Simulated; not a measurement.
# I6Si2, r2SCAN: a self-consistent calculation at fixed positions

Program: an electronic-structure code (development build), plane waves with its own PAW datasets. The cell is strained, with displaced atoms. It was generated, and needn't be a real material.

## Input

Lengths are in Å, energies in eV and positions fractional. Keys for the starting density, mixing and convergence are left out.

```yaml
crystal:
  lattice:
    - [7.305726, 0.198377, 0.035074]
    - [-3.481064, 6.068153, 0.028773]
    - [-3.559356, 2.011844, 7.233378]
  atoms:
    - { symbol: I, position: [0.738624, 0.928012, 0.234226] }
    - { symbol: I, position: [0.057197, 0.581049, 0.244213] }
    - { symbol: I, position: [0.423004, 0.249441, 0.258678] }
    - { symbol: I, position: [0.25977, 0.095912, 0.725347] }
    - { symbol: I, position: [0.863075, 0.391338, 0.746617] }
    - { symbol: I, position: [0.600052, 0.738853, 0.756091] }
    - { symbol: Si, position: [0.058403, 0.975973, 0.168503] }
    - { symbol: Si, position: [0.933974, 0.072487, 0.818637] }
kpoints:
  mp_grid: { grid: [3, 3, 3], shift: [0.5, 0.5, 0.5] }
magnetization:
  spin_polarized: false
scf:
  occupations: { method: fermi_dirac, width: 0.0381 }
  lower_state_search: "off"
hamiltonian:
  pseudopotentials: { kind: paw }
  xc: r2scan
basis:
  ecutwfc: 500
```

## Result

- Free energy: -46448.6604 eV per cell, -5806.0825 eV per atom (its zero depends on the PAW datasets)
- Energy extrapolated to zero smearing: -46448.6604 eV per cell
- Valence electrons: 110
- k-points at the start of the run: 14
- Spin: not polarised

Electrons near each atom are the smooth valence density's integral over a sphere (radii in Å: I 1.40, Si 1.40). The spheres may overlap, only waves up to 11 Å⁻¹ are summed, and the values aren't ionic charges.

| Atom | Electrons |
|---|---|
| I 1 | 15.10 |
| I 2 | 15.08 |
| I 3 | 15.09 |
| I 4 | 15.03 |
| I 5 | 15.18 |
| I 6 | 15.09 |
| Si 7 | 3.31 |
| Si 8 | 3.36 |

Long-wave Fourier components of the smooth valence density, as its integral over the cell times exp(-iG·r), in electrons:

| h k l | d, Å | Re | Im |
|---|---|---|---|
| 0 0 1 | 7.235 | 2.01 | 0.03 |
| 1 0 0 | 6.196 | 1.71 | 7.85 |
| 0 1 0 | 5.903 | 5.28 | -4.73 |
| 1 -1 -1 | 5.901 | 1.95 | 0.25 |
| 1 0 -1 | 5.497 | 7.04 | 6.67 |
| 0 1 1 | 5.391 | 4.44 | 2.48 |
| 1 -1 0 | 5.340 | 4.08 | -4.63 |
| 1 0 1 | 4.181 | -1.44 | 0.99 |
| 1 -1 -2 | 4.063 | 1.27 | 4.64 |
| 0 1 -1 | 4.042 | -1.53 | 3.65 |
| 1 1 0 | 3.666 | -29.7 | -1.73 |
| 2 -1 -1 | 3.649 | -27.6 | -3.00 |
| 0 0 2 | 3.617 | -70.1 | -5.13 |
| 0 1 2 | 3.573 | -0.84 | -0.87 |

This state isn't known to be the ground state.
